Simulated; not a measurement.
# Se8Cl6Yb, a composed functional: a self-consistent calculation at fixed positions

Program: an electronic-structure code (development build), plane waves with its own PAW datasets. The cell is a known structure type with other elements put in, at an estimated volume. It was generated, and needn't be a real material.

## Input

Lengths are in Å, energies in eV and positions fractional. Keys for the starting density, mixing and convergence are left out.

```yaml
crystal:
  lattice:
    - [7.335047, 0.0, 0.0]
    - [0.080134, 7.334607, 0.0]
    - [0.080134, 0.079266, 7.334179]
  atoms:
    - { symbol: Se, position: [0.2397, 0.2397, 0.2397] }
    - { symbol: Se, position: [0.7603, 0.7603, 0.7603] }
    - { symbol: Se, position: [0.3772, 0.1266, 0.7468] }
    - { symbol: Se, position: [0.7468, 0.3772, 0.1266] }
    - { symbol: Se, position: [0.1266, 0.7468, 0.3772] }
    - { symbol: Se, position: [0.6228, 0.8734, 0.2532] }
    - { symbol: Se, position: [0.2532, 0.6228, 0.8734] }
    - { symbol: Se, position: [0.8734, 0.2532, 0.6228] }
    - { symbol: Cl, position: [0.225, 0.41815, 0.56046] }
    - { symbol: Cl, position: [0.56046, 0.225, 0.41815] }
    - { symbol: Cl, position: [0.41815, 0.56046, 0.225] }
    - { symbol: Cl, position: [0.775, 0.58185, 0.43954] }
    - { symbol: Cl, position: [0.43954, 0.775, 0.58185] }
    - { symbol: Cl, position: [0.58185, 0.43954, 0.775] }
    - { symbol: Yb, position: [0.0, 0.0, 0.0] }
kpoints:
  mp_grid: { grid: [3, 3, 3], shift: [0.5, 0.5, 0.5] }
magnetization:
  spin_polarized: false
scf:
  occupations: { method: fermi_dirac, width: 0.0483 }
  lower_state_search: "off"
hamiltonian:
  pseudopotentials: { kind: paw }
  xc:
    exchange: { pbe: { weight: 1.0, kappa: 0.785, mu: 0.1525 } }
    correlation: pbe
basis:
  ecutwfc: 420
```

## Result

- Free energy: -63551.9619 eV per cell, -4236.7975 eV per atom (its zero depends on the PAW datasets)
- Energy extrapolated to zero smearing: -63551.9118 eV per cell
- Valence electrons: 194
- k-points at the start of the run: 6
- Spin: not polarised

Electrons near each atom are the smooth valence density's integral over a sphere (radii in Å: Se 1.40, Cl 1.28, Yb 1.40). The spheres may overlap, only waves up to 11 Å⁻¹ are summed, and the values aren't ionic charges.

| Atom | Electrons |
|---|---|
| Se 1 | 14.63 |
| Se 2 | 14.63 |
| Se 3 | 14.55 |
| Se 4 | 14.55 |
| Se 5 | 14.55 |
| Se 6 | 14.55 |
| Se 7 | 14.55 |
| Se 8 | 14.55 |
| Cl 9 | 6.03 |
| Cl 10 | 6.03 |
| Cl 11 | 6.03 |
| Cl 12 | 6.03 |
| Cl 13 | 6.03 |
| Cl 14 | 6.03 |
| Yb 15 | 21.80 |

Long-wave Fourier components of the smooth valence density, as its integral over the cell times exp(-iG·r), in electrons:

| h k l | d, Å | Re | Im |
|---|---|---|---|
| 0 0 1 | 7.334 | 2.47 | 0.00 |
| 1 0 0 | 7.334 | 2.47 | 0.00 |
| 0 1 0 | 7.334 | 2.47 | 0.00 |
| 1 0 1 | 5.214 | 10.9 | 0.00 |
| 0 1 1 | 5.214 | 10.9 | 0.00 |
| 1 1 0 | 5.214 | 10.9 | 0.00 |
| 1 -1 0 | 5.158 | 14.1 | 0.00 |
| 0 1 -1 | 5.158 | 14.1 | 0.00 |
| 1 0 -1 | 5.158 | 14.1 | 0.00 |
| 1 1 1 | 4.281 | 22.2 | 0.00 |
| 1 1 -1 | 4.219 | 24.0 | 0.00 |
| 1 -1 1 | 4.219 | 24.0 | 0.00 |
| 1 -1 -1 | 4.219 | 24.0 | 0.00 |
| 0 0 2 | 3.667 | -27.1 | 0.00 |

This state isn't known to be the ground state.
